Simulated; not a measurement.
# NpO2, r2SCAN: a self-consistent calculation at fixed positions

Program: an electronic-structure code (development build), plane waves with its own PAW datasets. The cell is a known structure type with other elements put in, at an estimated volume. It was generated, and needn't be a real material.

## Input

Lengths are in Å, energies in eV and positions fractional. Keys for the starting density, mixing and convergence are left out.

```yaml
crystal:
  lattice:
    - [0.0, 2.75655778, 2.75655778]
    - [2.75655778, 0.0, 2.75655778]
    - [2.75655778, 2.75655778, 0.0]
  atoms:
    - { symbol: Np, position: [0.0, 0.0, 0.0], spin: 3.0 }
    - { symbol: O, position: [0.25, 0.25, 0.25] }
    - { symbol: O, position: [0.75, 0.75, 0.75] }
kpoints:
  mp_grid: { grid: [6, 6, 6], shift: [0.0, 0.0, 0.0] }
magnetization:
  spin_polarized: true
scf:
  occupations: { method: gaussian, width: 0.0183 }
hamiltonian:
  pseudopotentials: { kind: paw }
  xc: r2scan
basis:
  ecutwfc: 500
```

## Result

- Free energy: -15715.0389 eV per cell, -5238.3463 eV per atom (its zero depends on the PAW datasets)
- Energy extrapolated to zero smearing: -15715.0389 eV per cell
- Valence electrons: 27
- k-points at the start of the run: 112 (the crystal's symmetry wasn't imposed)
- Spin: collinear
- Total spin moment of the cell: about 3.0 μB

Electrons near each atom are the smooth valence density's integral over a sphere (radii in Å: Np 1.40, O 0.95). The spheres may overlap, only waves up to 11 Å⁻¹ are summed, and the values aren't ionic charges. The spin moments are the program's own, from other spheres that don't overlap.

| Atom | Electrons | Spin moment, μB |
|---|---|---|
| Np 1 | 11.98 | 2.72 |
| O 2 | 5.74 | -0.03 |
| O 3 | 5.74 | -0.03 |

Long-wave Fourier components of the smooth valence density, as the integral over the cell of the density times exp(-iG·r), in electrons:

| h k l | d, Å | Re | Im |
|---|---|---|---|
| 0 0 1 | 3.183 | 7.06 | 0.00 |
| 0 1 0 | 3.183 | 7.06 | 0.00 |
| 1 0 0 | 3.183 | 7.06 | 0.00 |
| 1 1 1 | 3.183 | 7.06 | 0.00 |
| 0 1 1 | 2.757 | -2.90 | 0.00 |
| 1 0 1 | 2.757 | -2.90 | 0.00 |
| 1 1 0 | 2.757 | -2.90 | 0.00 |
| 0 1 -1 | 1.949 | 8.54 | 0.00 |
| 1 0 -1 | 1.949 | 8.54 | 0.00 |
| 1 1 2 | 1.949 | 8.54 | 0.00 |
| 1 2 1 | 1.949 | 8.54 | 0.00 |
| 1 -1 0 | 1.949 | 8.54 | 0.00 |
| 2 1 1 | 1.949 | 8.54 | 0.00 |
| 0 1 2 | 1.662 | 1.48 | 0.00 |

This state isn't known to be the ground state. An open f shell has many self-consistent states, and a run often ends in a higher one.
